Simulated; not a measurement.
# P4Mg2Si2, r2SCAN: a self-consistent calculation at fixed positions

Program: an electronic-structure code (development build), plane waves with its own PAW datasets. The cell matches entry 1539501 of the Crystallography Open Database, at 1.005 times its volume per atom.

## Input

Lengths are in Å, energies in eV and positions fractional. Keys for the starting density, mixing and convergence are left out.

```yaml
crystal:
  lattice:
    - [0.0, 5.73051, 0.0]
    - [5.73051, 0.0, 0.0]
    - [2.865255, 2.865255, -5.055891]
  atoms:
    - { symbol: P, position: [0.375, 0.395, 0.75] }
    - { symbol: P, position: [0.605, 0.125, 0.25] }
    - { symbol: P, position: [0.875, 0.855, 0.75] }
    - { symbol: P, position: [0.145, 0.625, 0.25] }
    - { symbol: Mg, position: [0.5, 0.5, 0.0] }
    - { symbol: Mg, position: [0.25, 0.75, 0.5] }
    - { symbol: Si, position: [0.0, 0.0, 0.0] }
    - { symbol: Si, position: [0.75, 0.25, 0.5] }
kpoints:
  mp_grid: { grid: [4, 4, 4], shift: [0.0, 0.0, 0.5] }
magnetization:
  spin_polarized: false
scf:
  occupations: { method: cold, width: 0.0796 }
  lower_state_search: "off"
hamiltonian:
  pseudopotentials: { kind: paw }
  xc: r2scan
basis:
  ecutwfc: 500
```

## Result

- Free energy: -8168.7287 eV per cell, -1021.0911 eV per atom (its zero depends on the PAW datasets)
- Energy extrapolated to zero smearing: -8168.7287 eV per cell
- Valence electrons: 48
- k-points at the start of the run: 11
- Spin: not polarised

Electrons near each atom are the smooth valence density's integral over a sphere (radii in Å: P 1.39, Mg 1.40, Si 1.40). The spheres may overlap, only waves up to 11 Å⁻¹ are summed, and the values aren't ionic charges.

| Atom | Electrons |
|---|---|
| P 1 | 4.63 |
| P 2 | 4.63 |
| P 3 | 4.63 |
| P 4 | 4.63 |
| Mg 5 | 9.57 |
| Mg 6 | 9.57 |
| Si 7 | 3.11 |
| Si 8 | 3.11 |

Long-wave Fourier components of the smooth valence density, as its integral over the cell times exp(-iG·r), in electrons:

| h k l | d, Å | Re | Im |
|---|---|---|---|
| 0 1 0 | 4.986 | -6.76 | 6.76 |
| 0 1 1 | 4.986 | -6.76 | -6.76 |
| 1 0 0 | 4.986 | -6.76 | -6.76 |
| 1 0 1 | 4.986 | -6.76 | 6.76 |
| 1 1 0 | 3.162 | 16.9 | 8.16 |
| 1 -1 1 | 3.162 | 16.9 | 8.16 |
| 1 -1 -1 | 3.162 | 16.9 | -8.16 |
| 1 1 2 | 3.162 | 16.9 | -8.16 |
| 0 1 -1 | 2.905 | -5.95 | -5.95 |
| 1 0 -1 | 2.905 | -5.95 | 5.95 |
| 0 1 2 | 2.905 | -5.95 | 5.95 |
| 1 0 2 | 2.905 | -5.95 | -5.95 |
| 0 2 1 | 2.865 | 9.14 | 0.00 |
| 2 0 1 | 2.865 | 9.14 | 0.00 |

This state isn't known to be the ground state.
